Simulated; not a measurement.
# Mg4Pt2Si2, a composed functional: a self-consistent calculation at fixed positions

Program: an electronic-structure code (development build), plane waves with its own PAW datasets. The cell is strained, with displaced atoms. It was generated, and needn't be a real material.

## Input

Lengths are in Å, energies in eV and positions fractional. Keys for the starting density, mixing and convergence are left out.

```yaml
crystal:
  lattice:
    - [2.16648, 3.485168, 0.129311]
    - [-2.213289, 3.512193, 0.177173]
    - [-0.096107, 0.355312, 8.370093]
  atoms:
    - { symbol: Mg, position: [0.370716, 0.332427, 0.590088] }
    - { symbol: Mg, position: [0.677451, 0.683715, 0.04753] }
    - { symbol: Mg, position: [0.370736, 0.328832, 0.940231] }
    - { symbol: Mg, position: [0.649738, 0.695697, 0.434934] }
    - { symbol: Pt, position: [0.309707, 0.346157, 0.257934] }
    - { symbol: Pt, position: [0.616877, 0.729684, 0.743922] }
    - { symbol: Si, position: [0.986807, 0.98505, 0.248713] }
    - { symbol: Si, position: [0.004629, 0.994542, 0.73546] }
kpoints:
  mp_grid: { grid: [3, 3, 1], shift: [0, 0, 0] }
magnetization:
  spin_polarized: false
scf:
  occupations: { method: gaussian, width: 0.0121 }
hamiltonian:
  pseudopotentials: { kind: paw }
  xc: { preset: r2scan0, exx: 0.341 }
basis:
  ecutwfc: 500
```

## Result

The hybrid ran on the mesh above. Its free energy and density were then corrected to a 5×5×2 mesh, by adding the change that an r2SCAN run showed between the two meshes.

- Free energy: -34050.4407 eV per cell, -4256.3051 eV per atom (its zero depends on the PAW datasets)
- Valence electrons: 84
- k-points at the start of the run: 5
- Spin: not polarised

Electrons near each atom are the smooth valence density's integral over a sphere (radii in Å: Mg 1.40, Pt 1.40, Si 1.40). The spheres may overlap, only waves up to 11 Å⁻¹ are summed, and the values aren't ionic charges.

| Atom | Electrons |
|---|---|
| Mg 1 | 9.34 |
| Mg 2 | 9.19 |
| Mg 3 | 9.21 |
| Mg 4 | 9.22 |
| Pt 5 | 17.34 |
| Pt 6 | 17.57 |
| Si 7 | 3.55 |
| Si 8 | 3.77 |

Long-wave Fourier components of the smooth valence density, as the integral over the cell of the density times exp(-iG·r), in electrons:

| h k l | d, Å | Re | Im |
|---|---|---|---|
| 0 0 1 | 8.345 | -0.61 | 1.98 |
| 0 0 2 | 4.173 | -10.0 | -0.53 |
| 0 1 0 | 3.728 | -18.8 | 3.25 |
| 1 0 0 | 3.690 | -29.5 | -1.30 |
| 1 1 0 | 3.489 | -24.6 | 2.78 |
| 0 1 1 | 3.488 | -12.0 | 3.53 |
| 1 0 1 | 3.409 | -9.08 | -5.89 |
| 1 0 -1 | 3.341 | 10.7 | 7.14 |
| 0 1 -1 | 3.325 | 10.4 | -4.41 |
| 1 1 1 | 3.322 | 8.92 | 1.58 |
| 1 1 -1 | 3.125 | -9.14 | -0.31 |
| 0 1 2 | 2.873 | -3.26 | 0.87 |
| 1 0 2 | 2.802 | -1.36 | 5.57 |
| 1 1 2 | 2.797 | 2.35 | -1.19 |

This state isn't known to be the ground state.
